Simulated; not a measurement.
# MnP, PBE: a self-consistent calculation at fixed positions

Program: an electronic-structure code (development build), plane waves with its own PAW datasets. The cell is a known structure type with other elements put in, at an estimated volume. It was generated, and needn't be a real material.

## Input

Lengths are in Å, energies in eV and positions fractional. Keys for the starting density, mixing and convergence are left out.

```yaml
crystal:
  lattice:
    - [0.0, 2.5655109, 2.5655109]
    - [2.5655109, 0.0, 2.5655109]
    - [2.5655109, 2.5655109, 0.0]
  atoms:
    - { symbol: Mn, position: [0.0, 0.0, 0.0], spin: 4.0 }
    - { symbol: P, position: [0.5, 0.5, 0.5] }
kpoints:
  mp_grid: { grid: [6, 6, 6], shift: [0.0, 0.0, 0.0] }
magnetization:
  spin_polarized: true
scf:
  occupations: { method: fermi_dirac, width: 0.0118 }
hamiltonian:
  pseudopotentials: { kind: paw }
  xc: pbe
basis:
  ecutwfc: 420
```

## Result

- Free energy: -4654.8046 eV per cell, -2327.4023 eV per atom (its zero depends on the PAW datasets)
- Energy extrapolated to zero smearing: -4654.8045 eV per cell
- Valence electrons: 20
- k-points at the start of the run: 16
- Spin: collinear
- Total spin moment of the cell: about 3.7 μB

Electrons near each atom are the smooth valence density's integral over a sphere (radii in Å: Mn 1.40, P 1.39). The spheres may overlap, only waves up to 11 Å⁻¹ are summed, and the values aren't ionic charges. The spin moments are the program's own, from other spheres that don't overlap.

| Atom | Electrons | Spin moment, μB |
|---|---|---|
| Mn 1 | 14.18 | 3.59 |
| P 2 | 4.52 | -0.13 |

Long-wave Fourier components of the smooth valence density, as the integral over the cell of the density times exp(-iG·r), in electrons:

| h k l | d, Å | Re | Im |
|---|---|---|---|
| 0 0 1 | 2.962 | 8.52 | 0.00 |
| 0 1 0 | 2.962 | 8.52 | 0.00 |
| 1 0 0 | 2.962 | 8.52 | 0.00 |
| 1 1 1 | 2.962 | 8.52 | 0.00 |
| 0 1 1 | 2.566 | 10.4 | 0.00 |
| 1 0 1 | 2.566 | 10.4 | 0.00 |
| 1 1 0 | 2.566 | 10.4 | 0.00 |
| 1 2 1 | 1.814 | 6.84 | 0.00 |
| 2 1 1 | 1.814 | 6.84 | 0.00 |
| 0 1 -1 | 1.814 | 6.84 | 0.00 |
| 1 0 -1 | 1.814 | 6.84 | 0.00 |
| 1 1 2 | 1.814 | 6.84 | 0.00 |
| 1 -1 0 | 1.814 | 6.84 | 0.00 |
| 1 2 2 | 1.547 | 5.69 | 0.00 |

This state isn't known to be the ground state.
